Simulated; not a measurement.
# Ni4LaZn, a composed functional: a self-consistent calculation at fixed positions

Program: an electronic-structure code (development build), plane waves with its own PAW datasets. The cell is a known structure type with other elements put in, at an estimated volume. It was generated, and needn't be a real material.

## Input

Lengths are in Å, energies in eV and positions fractional. Keys for the starting density, mixing and convergence are left out.

```yaml
crystal:
  lattice:
    - [0.0, 3.597031, 3.597031]
    - [3.597031, 0.0, 3.597031]
    - [3.597031, 3.597031, 0.0]
  atoms:
    - { symbol: Ni, position: [0.625, 0.625, 0.625] }
    - { symbol: Ni, position: [0.125, 0.625, 0.625] }
    - { symbol: Ni, position: [0.625, 0.625, 0.125] }
    - { symbol: Ni, position: [0.625, 0.125, 0.625] }
    - { symbol: La, position: [0.0, 0.0, 0.0] }
    - { symbol: Zn, position: [0.25, 0.25, 0.25] }
kpoints:
  mp_grid: { grid: [4, 4, 4], shift: [0.0, 0.0, 0.0] }
magnetization:
  spin_polarized: false
scf:
  occupations: { method: fermi_dirac }
  lower_state_search: "off"
hamiltonian:
  pseudopotentials: { kind: paw }
  xc: { exchange: r2scan, correlation: pbe }
basis:
  ecutwfc: 500
```

## Result

- Free energy: -32968.7341 eV per cell, -5494.7890 eV per atom (its zero depends on the PAW datasets)
- Energy extrapolated to zero smearing: -32968.6770 eV per cell
- Valence electrons: 95
- k-points at the start of the run: 8
- Spin: not polarised

Electrons near each atom are the smooth valence density's integral over a sphere (radii in Å: Ni 1.38, La 1.40, Zn 1.40). The spheres may overlap, only waves up to 11 Å⁻¹ are summed, and the values aren't ionic charges.

| Atom | Electrons |
|---|---|
| Ni 1 | 17.65 |
| Ni 2 | 17.65 |
| Ni 3 | 17.65 |
| Ni 4 | 17.65 |
| La 5 | 8.36 |
| Zn 6 | 11.08 |

Long-wave Fourier components of the smooth valence density, as the integral over the cell of the density times exp(-iG·r), in electrons:

| h k l | d, Å | Re | Im |
|---|---|---|---|
| 0 0 1 | 4.154 | -15.6 | 12.1 |
| 0 1 0 | 4.154 | -15.6 | 12.1 |
| 1 0 0 | 4.154 | -15.6 | 12.1 |
| 1 1 1 | 4.154 | -15.6 | -12.1 |
| 0 1 1 | 3.597 | -4.00 | 0.00 |
| 1 0 1 | 3.597 | -4.00 | 0.00 |
| 1 1 0 | 3.597 | -4.00 | 0.00 |
| 0 1 -1 | 2.543 | 10.5 | 0.00 |
| 1 0 -1 | 2.543 | 10.5 | 0.00 |
| 1 1 2 | 2.543 | 10.5 | 0.00 |
| 1 2 1 | 2.543 | 10.5 | 0.00 |
| 1 -1 0 | 2.543 | 10.5 | 0.00 |
| 2 1 1 | 2.543 | 10.5 | 0.00 |
| 0 1 2 | 2.169 | 17.7 | 22.6 |

This state isn't known to be the ground state. Spin polarisation was switched off, and a magnetic state may lie much lower.
